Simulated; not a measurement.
# Ba2ZnO6Mg, r2SCAN: a self-consistent calculation at fixed positions

Program: an electronic-structure code (development build), plane waves with its own PAW datasets. The cell is a known structure type with other elements put in, then strained and with its atoms displaced. It was generated, and needn't be a real material.

## Input

Lengths are in Å, energies in eV and positions fractional. Keys for the starting density, mixing and convergence are left out.

```yaml
crystal:
  lattice:
    - [0.078437, 3.919789, 3.991341]
    - [3.979298, 0.030294, 4.039485]
    - [4.005241, 3.993874, 0.004351]
  atoms:
    - { symbol: Ba, position: [0.24634, 0.269446, 0.249241] }
    - { symbol: Ba, position: [0.780406, 0.720059, 0.745146] }
    - { symbol: Zn, position: [0.002368, 0.000405, 0.00229] }
    - { symbol: O, position: [0.767441, 0.265118, 0.216941] }
    - { symbol: O, position: [0.229105, 0.775915, 0.245404] }
    - { symbol: O, position: [0.244025, 0.71762, 0.803063] }
    - { symbol: O, position: [0.775001, 0.238506, 0.737671] }
    - { symbol: O, position: [0.246596, 0.251635, 0.740891] }
    - { symbol: O, position: [0.760803, 0.733398, 0.255959] }
    - { symbol: Mg, position: [0.489778, 0.48767, 0.513359] }
kpoints:
  mp_grid: { grid: [4, 4, 4], shift: [0.0, 0.0, 0.0] }
magnetization:
  spin_polarized: false
scf:
  occupations: { method: tetrahedron }
  lower_state_search: "off"
hamiltonian:
  pseudopotentials: { kind: paw }
  xc: r2scan
basis:
  ecutwfc: 500
```

## Result

- Free energy: -20594.1623 eV per cell, -2059.4162 eV per atom (its zero depends on the PAW datasets)
- Valence electrons: 78
- k-points at the start of the run: 36
- Spin: not polarised

Electrons near each atom are the smooth valence density's integral over a sphere (radii in Å: Ba 1.40, Zn 1.40, O 0.95, Mg 1.40). The spheres may overlap, only waves up to 11 Å⁻¹ are summed, and the values aren't ionic charges.

| Atom | Electrons |
|---|---|
| Ba 1 | 7.45 |
| Ba 2 | 7.45 |
| Zn 3 | 12.55 |
| O 4 | 5.61 |
| O 5 | 5.62 |
| O 6 | 5.61 |
| O 7 | 5.60 |
| O 8 | 5.65 |
| O 9 | 5.58 |
| Mg 10 | 9.92 |

Long-wave Fourier components of the smooth valence density, as its integral over the cell times exp(-iG·r), in electrons:

| h k l | d, Å | Re | Im |
|---|---|---|---|
| 1 1 1 | 4.627 | 3.28 | -0.85 |
| 0 0 1 | 4.620 | 3.59 | 0.38 |
| 0 1 0 | 4.578 | -1.18 | -0.93 |
| 1 0 0 | 4.505 | 5.68 | -0.87 |
| 1 1 0 | 4.013 | 16.7 | 0.83 |
| 0 1 1 | 3.952 | 17.2 | 0.03 |
| 1 0 1 | 3.941 | 17.0 | -1.29 |
| 1 2 1 | 2.835 | 12.2 | -0.55 |
| 1 1 2 | 2.828 | 12.9 | 0.19 |
| 0 1 -1 | 2.828 | 11.6 | 2.77 |
| 1 0 -1 | 2.797 | 12.4 | -0.07 |
| 2 1 1 | 2.796 | 12.2 | -0.86 |
| 1 -1 0 | 2.754 | 12.1 | -0.94 |
| 1 2 0 | 2.423 | 0.36 | -1.79 |

This state isn't known to be the ground state.
